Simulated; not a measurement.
# Mo2K4O8, PBE: a self-consistent calculation at fixed positions

Program: an electronic-structure code (development build), plane waves with its own PAW datasets. The cell is a slab in vacuum. It was generated, and needn't be a real material.

## Input

Lengths are in Å, energies in eV and positions fractional. Keys for the starting density, mixing and convergence are left out.

```yaml
crystal:
  lattice:
    - [7.519515, 0.0, 0.0]
    - [2.755348, -6.511608, 0.0]
    - [0.0, 0.0, 22.8843344]
  atoms:
    - { symbol: Mo, position: [0.830095, 0.177852, 0.48530755] }
    - { symbol: Mo, position: [0.237565, 0.619466, 0.39441277] }
    - { symbol: K, position: [0.753791, 0.644711, 0.4071128] }
    - { symbol: K, position: [0.322448, 0.139953, 0.48323873] }
    - { symbol: K, position: [0.85991, 0.692471, 0.56344661] }
    - { symbol: K, position: [0.335996, 0.669282, 0.56108713] }
    - { symbol: O, position: [0.690847, 0.416943, 0.52685974] }
    - { symbol: O, position: [0.498738, 0.943445, 0.60558723] }
    - { symbol: O, position: [0.658995, 0.06011, 0.47031446] }
    - { symbol: O, position: [0.380738, 0.73062, 0.42484386] }
    - { symbol: O, position: [0.020354, 0.035052, 0.53820936] }
    - { symbol: O, position: [0.122554, 0.572834, 0.46836275] }
    - { symbol: O, position: [0.181903, 0.357051, 0.60032126] }
    - { symbol: O, position: [0.936938, 0.212756, 0.41897016] }
kpoints:
  mp_grid: { grid: [3, 3, 1], shift: [0.5, 0.0, 0.0] }
magnetization:
  spin_polarized: false
scf:
  occupations: { method: fermi_dirac }
hamiltonian:
  pseudopotentials: { kind: paw }
  xc: pbe
basis:
  ecutwfc: 420
efield:
  axis: 3
  dipole_correction: true
```

## Result

- Free energy: -20595.6270 eV per cell, -1471.1162 eV per atom (its zero depends on the PAW datasets)
- Energy extrapolated to zero smearing: -20595.2783 eV per cell
- Valence electrons: 112
- k-points at the start of the run: 5
- Spin: not polarised

Electrons near each atom are the smooth valence density's integral over a sphere (radii in Å: Mo 1.40, K 1.40, O 0.95). The spheres may overlap, only waves up to 11 Å⁻¹ are summed, and the values aren't ionic charges.

| Atom | Electrons |
|---|---|
| Mo 1 | 13.88 |
| Mo 2 | 13.03 |
| K 3 | 7.81 |
| K 4 | 7.86 |
| K 5 | 7.82 |
| K 6 | 7.82 |
| O 7 | 5.61 |
| O 8 | 5.21 |
| O 9 | 5.68 |
| O 10 | 5.69 |
| O 11 | 5.60 |
| O 12 | 5.48 |
| O 13 | 5.20 |
| O 14 | 5.68 |

Long-wave Fourier components of the smooth valence density, as its integral over the cell times exp(-iG·r), in electrons:

| h k l | d, Å | Re | Im |
|---|---|---|---|
| 0 0 1 | 22.884 | -101 | -6.93 |
| 0 0 2 | 11.442 | 71.7 | 11.0 |
| 0 0 3 | 7.628 | -35.4 | -10.9 |
| 1 0 0 | 6.925 | 6.94 | -2.88 |
| 1 0 1 | 6.628 | -7.75 | -2.12 |
| 1 0 -1 | 6.628 | -6.06 | 3.07 |
| 0 1 0 | 6.512 | -6.11 | 4.74 |
| 0 1 1 | 6.263 | 7.32 | 3.99 |
| 0 1 -1 | 6.263 | 0.22 | -7.53 |
| 1 1 0 | 6.069 | 9.77 | 1.05 |
| 1 0 2 | 5.925 | 7.73 | 9.09 |
| 1 0 -2 | 5.925 | 5.70 | 1.75 |
| 1 1 1 | 5.866 | -8.41 | -9.80 |
| 1 1 -1 | 5.866 | -12.1 | 8.34 |

This state isn't known to be the ground state.
